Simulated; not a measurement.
# Fe2O4Ag2, PBE: a self-consistent calculation at fixed positions

Program: an electronic-structure code (development build), plane waves with its own PAW datasets. The cell is strained, with displaced atoms. It was generated, and needn't be a real material.

## Input

Lengths are in Å, energies in eV and positions fractional. Keys for the starting density, mixing and convergence are left out.

```yaml
crystal:
  lattice:
    - [1.555555, 2.633259, 0.02749]
    - [-1.420054, 2.555028, 0.056976]
    - [-0.120265, 0.198902, 12.477154]
  atoms:
    - { symbol: Fe, position: [0.99623, 0.961478, 0.005736], spin: -4.0 }
    - { symbol: Fe, position: [0.975548, 0.054337, 0.48934], spin: 4.0 }
    - { symbol: O, position: [0.281765, 0.311138, 0.09082] }
    - { symbol: O, position: [0.713522, 0.623615, 0.597029] }
    - { symbol: O, position: [0.352223, 0.365241, 0.431015] }
    - { symbol: O, position: [0.658315, 0.763718, 0.913174] }
    - { symbol: Ag, position: [0.384363, 0.327169, 0.251562] }
    - { symbol: Ag, position: [0.623501, 0.682169, 0.754514] }
kpoints:
  mp_grid: { grid: [7, 7, 2], shift: [0.5, 0.5, 0.5] }
magnetization:
  spin_polarized: true
  magnetic_field: 15.62
scf:
  occupations: { method: gaussian, width: 0.0361 }
hamiltonian:
  pseudopotentials: { kind: paw }
  xc: pbe
basis:
  ecutwfc: 420
```

## Result

- Free energy: -26406.9405 eV per cell, -3300.8676 eV per atom (its zero depends on the PAW datasets)
- Energy extrapolated to zero smearing: -26406.9392 eV per cell
- Valence electrons: 94
- k-points at the start of the run: 49
- Spin: collinear
- Total spin moment of the cell: about 1.0 μB

Electrons near each atom are the smooth valence density's integral over a sphere (radii in Å: Fe 1.40, O 0.95, Ag 1.40). The spheres may overlap, only waves up to 11 Å⁻¹ are summed, and the values aren't ionic charges. The spin moments are the program's own, from other spheres that don't overlap.

| Atom | Electrons | Spin moment, μB |
|---|---|---|
| Fe 1 | 16.00 | 3.32 |
| Fe 2 | 16.38 | -2.66 |
| O 3 | 5.70 | 0.23 |
| O 4 | 5.59 | -0.13 |
| O 5 | 5.77 | -0.13 |
| O 6 | 5.69 | 0.27 |
| Ag 7 | 18.10 | 0.00 |
| Ag 8 | 18.27 | 0.03 |

Long-wave Fourier components of the smooth valence density, as its integral over the cell times exp(-iG·r), in electrons:

| h k l | d, Å | Re | Im |
|---|---|---|---|
| 0 0 1 | 12.470 | 0.19 | -0.81 |
| 0 0 2 | 6.235 | 5.21 | 1.02 |
| 0 0 3 | 4.157 | -1.81 | -3.81 |
| 0 0 4 | 3.118 | 38.5 | 1.21 |
| 1 0 0 | 2.639 | -2.20 | 2.32 |
| 1 1 0 | 2.590 | 3.81 | 2.03 |
| 1 0 -1 | 2.583 | 22.8 | -0.86 |
| 1 0 1 | 2.581 | -22.1 | -2.58 |
| 1 1 1 | 2.553 | 23.0 | 0.65 |
| 0 1 0 | 2.521 | 3.30 | -0.67 |
| 1 1 -1 | 2.520 | -29.9 | 6.61 |
| 0 0 5 | 2.494 | 0.12 | -7.59 |
| 0 1 1 | 2.487 | -22.2 | 6.88 |
| 0 1 -1 | 2.455 | 29.5 | 6.72 |

This state isn't known to be the ground state.
